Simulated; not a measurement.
# Rb2MoNaF6, PBE: a self-consistent calculation at fixed positions

Program: an electronic-structure code (development build), plane waves with its own PAW datasets. The cell is strained, with displaced atoms. It was generated, and needn't be a real material.

## Input

Lengths are in Å, energies in eV and positions fractional. Keys for the starting density, mixing and convergence are left out.

```yaml
crystal:
  lattice:
    - [-0.139701, 4.378938, 4.420511]
    - [4.317431, -0.042521, 4.32333]
    - [4.285236, 4.249562, -0.010325]
  atoms:
    - { symbol: Rb, position: [0.255625, 0.253448, 0.244717] }
    - { symbol: Rb, position: [0.763873, 0.726319, 0.746783] }
    - { symbol: Mo, position: [0.977673, 0.033205, 0.970562] }
    - { symbol: Na, position: [0.507112, 0.491151, 0.505946] }
    - { symbol: F, position: [0.756839, 0.240832, 0.228971] }
    - { symbol: F, position: [0.236065, 0.761394, 0.230006] }
    - { symbol: F, position: [0.253266, 0.76393, 0.753061] }
    - { symbol: F, position: [0.759379, 0.23345, 0.749697] }
    - { symbol: F, position: [0.238895, 0.240607, 0.765651] }
    - { symbol: F, position: [0.752543, 0.768041, 0.242598] }
kpoints:
  mp_grid: { grid: [4, 4, 4], shift: [0.5, 0.0, 0.5] }
magnetization:
  spin_polarized: false
scf:
  occupations: { method: fermi_dirac }
  lower_state_search: "off"
hamiltonian:
  pseudopotentials: { kind: paw }
  xc: pbe
basis:
  ecutwfc: 420
```

## Result

- Free energy: -17835.2107 eV per cell, -1783.5211 eV per atom (its zero depends on the PAW datasets)
- Energy extrapolated to zero smearing: -17835.0103 eV per cell
- Valence electrons: 83
- k-points at the start of the run: 32
- Spin: not polarised

Electrons near each atom are the smooth valence density's integral over a sphere (radii in Å: Rb 1.40, Mo 1.40, Na 1.40, F 0.96). The spheres may overlap, only waves up to 11 Å⁻¹ are summed, and the values aren't ionic charges.

| Atom | Electrons |
|---|---|
| Rb 1 | 7.46 |
| Rb 2 | 7.46 |
| Mo 3 | 12.76 |
| Na 4 | 8.46 |
| F 5 | 6.71 |
| F 6 | 6.67 |
| F 7 | 6.69 |
| F 8 | 6.76 |
| F 9 | 6.71 |
| F 10 | 6.69 |

Long-wave Fourier components of the smooth valence density, as its integral over the cell times exp(-iG·r), in electrons:

| h k l | d, Å | Re | Im |
|---|---|---|---|
| 1 0 0 | 5.177 | 5.04 | 1.78 |
| 0 1 0 | 5.026 | 4.91 | -2.62 |
| 0 0 1 | 4.976 | 5.64 | 2.27 |
| 1 1 1 | 4.961 | 6.74 | 1.48 |
| 1 1 0 | 4.375 | 18.4 | -0.85 |
| 0 1 1 | 4.368 | 18.5 | -1.37 |
| 1 0 1 | 4.332 | 18.0 | 2.38 |
| 1 -1 0 | 3.138 | 11.8 | 1.80 |
| 1 0 -1 | 3.129 | 12.4 | -1.34 |
| 2 1 1 | 3.109 | 12.0 | -0.20 |
| 1 2 1 | 3.055 | 12.0 | 2.13 |
| 0 1 -1 | 3.049 | 11.4 | -2.32 |
| 1 1 2 | 3.017 | 11.8 | -0.69 |
| 1 -1 -1 | 2.684 | -0.68 | 1.72 |

This state isn't known to be the ground state.
